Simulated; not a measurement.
# Fe4Si2O8, r2SCAN: a self-consistent calculation at fixed positions

Program: an electronic-structure code (development build), plane waves with its own PAW datasets. The cell matches entry 9005825 of the Crystallography Open Database, at 0.991 times its volume per atom.

## Input

Lengths are in Å, energies in eV and positions fractional. Keys for the starting density, mixing and convergence are left out.

```yaml
crystal:
  lattice:
    - [0.0, 4.14318372, 4.14318372]
    - [4.14318372, 0.0, 4.14318372]
    - [4.14318372, 4.14318372, 0.0]
  atoms:
    - { symbol: Fe, position: [0.625, 0.625, 0.625] }
    - { symbol: Fe, position: [0.125, 0.625, 0.625] }
    - { symbol: Fe, position: [0.625, 0.625, 0.125] }
    - { symbol: Fe, position: [0.625, 0.125, 0.625] }
    - { symbol: Si, position: [0.0, 0.0, 0.0] }
    - { symbol: Si, position: [0.25, 0.25, 0.25] }
    - { symbol: O, position: [0.3657, 0.3657, 0.3657] }
    - { symbol: O, position: [0.3471, 0.8843, 0.8843] }
    - { symbol: O, position: [0.3657, 0.3657, 0.9029] }
    - { symbol: O, position: [0.8843, 0.3471, 0.8843] }
    - { symbol: O, position: [0.9029, 0.3657, 0.3657] }
    - { symbol: O, position: [0.8843, 0.8843, 0.8843] }
    - { symbol: O, position: [0.3657, 0.9029, 0.3657] }
    - { symbol: O, position: [0.8843, 0.8843, 0.3471] }
kpoints:
  mp_grid: { grid: [4, 4, 4], shift: [0.0, 0.0, 0.0] }
magnetization:
  spin_polarized: false
scf:
  occupations: { method: fermi_dirac }
  lower_state_search: "off"
hamiltonian:
  pseudopotentials: { kind: paw }
  xc: r2scan
basis:
  ecutwfc: 500
```

## Result

- Free energy: -23770.9841 eV per cell, -1697.9274 eV per atom (its zero depends on the PAW datasets)
- Energy extrapolated to zero smearing: -23770.9795 eV per cell
- Valence electrons: 120
- k-points at the start of the run: 8
- Spin: not polarised

Electrons near each atom are the smooth valence density's integral over a sphere (radii in Å: Fe 1.40, Si 1.40, O 0.95). The spheres may overlap, only waves up to 11 Å⁻¹ are summed, and the values aren't ionic charges.

| Atom | Electrons |
|---|---|
| Fe 1 | 15.48 |
| Fe 2 | 15.48 |
| Fe 3 | 15.48 |
| Fe 4 | 15.48 |
| Si 5 | 6.62 |
| Si 6 | 6.62 |
| O 7 | 5.82 |
| O 8 | 5.82 |
| O 9 | 5.82 |
| O 10 | 5.82 |
| O 11 | 5.82 |
| O 12 | 5.82 |
| O 13 | 5.82 |
| O 14 | 5.82 |

Long-wave Fourier components of the smooth valence density, as its integral over the cell times exp(-iG·r), in electrons:

| h k l | d, Å | Re | Im |
|---|---|---|---|
| 0 0 1 | 4.784 | -14.5 | 14.5 |
| 0 1 0 | 4.784 | -14.5 | 14.5 |
| 1 0 0 | 4.784 | -14.5 | 14.5 |
| 1 1 1 | 4.784 | -14.5 | -14.5 |
| 0 1 -1 | 2.930 | 2.10 | 0.00 |
| 1 0 -1 | 2.930 | 2.10 | 0.00 |
| 1 1 2 | 2.930 | 2.10 | 0.00 |
| 1 2 1 | 2.930 | 2.10 | 0.00 |
| 1 -1 0 | 2.930 | 2.10 | 0.00 |
| 2 1 1 | 2.930 | 2.10 | 0.00 |
| 0 1 2 | 2.498 | 15.5 | 15.5 |
| 0 2 1 | 2.498 | 15.5 | 15.5 |
| 1 0 2 | 2.498 | 15.5 | 15.5 |
| 1 1 -1 | 2.498 | 15.5 | -15.5 |

This state isn't known to be the ground state.
